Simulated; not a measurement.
# TmRh2Ge2, PBEsol: a self-consistent calculation at fixed positions

Program: an electronic-structure code (development build), plane waves with its own PAW datasets. The cell matches entry 1538023 of the Crystallography Open Database, at 0.994 times its volume per atom.

## Input

Lengths are in Å, energies in eV and positions fractional. Keys for the starting density, mixing and convergence are left out.

```yaml
crystal:
  lattice:
    - [-2.02729754, 2.02729754, 5.05402334]
    - [2.02729754, -2.02729754, 5.05402334]
    - [2.02729754, 2.02729754, -5.05402334]
  atoms:
    - { symbol: Tm, position: [0.0, 0.0, 0.0] }
    - { symbol: Rh, position: [0.75, 0.25, 0.5] }
    - { symbol: Rh, position: [0.25, 0.75, 0.5] }
    - { symbol: Ge, position: [0.375, 0.375, 0.0] }
    - { symbol: Ge, position: [0.625, 0.625, 0.0] }
kpoints:
  mp_grid: { grid: [5, 5, 6], shift: [0.5, 0.5, 0.5] }
magnetization:
  spin_polarized: false
scf:
  occupations: { method: cold, width: 0.1298 }
  lower_state_search: "off"
hamiltonian:
  pseudopotentials: { kind: paw }
  xc: pbesol
basis:
  ecutwfc: 420
```

## Result

- Free energy: -33983.8827 eV per cell, -6796.7765 eV per atom (its zero depends on the PAW datasets)
- Energy extrapolated to zero smearing: -33983.9109 eV per cell
- Valence electrons: 85
- k-points at the start of the run: 45
- Spin: not polarised

Electrons near each atom are the smooth valence density's integral over a sphere (radii in Å: Tm 1.40, Rh 1.40, Ge 1.40). The spheres may overlap, only waves up to 11 Å⁻¹ are summed, and the values aren't ionic charges.

| Atom | Electrons |
|---|---|
| Tm 1 | 20.93 |
| Rh 2 | 16.63 |
| Rh 3 | 16.63 |
| Ge 4 | 13.62 |
| Ge 5 | 13.62 |

Long-wave Fourier components of the smooth valence density, as its integral over the cell times exp(-iG·r), in electrons:

| h k l | d, Å | Re | Im |
|---|---|---|---|
| 1 1 -1 | 5.054 | -9.00 | 0.00 |
| 0 1 0 | 3.763 | 2.36 | 0.00 |
| 0 1 -1 | 3.763 | 2.36 | 0.00 |
| 1 0 0 | 3.763 | 2.36 | 0.00 |
| 1 0 -1 | 3.763 | 2.36 | 0.00 |
| 0 0 1 | 2.867 | 13.6 | 0.00 |
| 1 -1 0 | 2.867 | 13.6 | 0.00 |
| 1 2 -2 | 2.591 | 26.9 | 0.00 |
| 1 2 -1 | 2.591 | 26.9 | 0.00 |
| 2 1 -2 | 2.591 | 26.9 | 0.00 |
| 2 1 -1 | 2.591 | 26.9 | 0.00 |
| 2 2 -2 | 2.527 | 14.7 | 0.00 |
| 0 2 -1 | 2.494 | 31.8 | 0.00 |
| 1 1 0 | 2.494 | 31.8 | 0.00 |

This state isn't known to be the ground state.
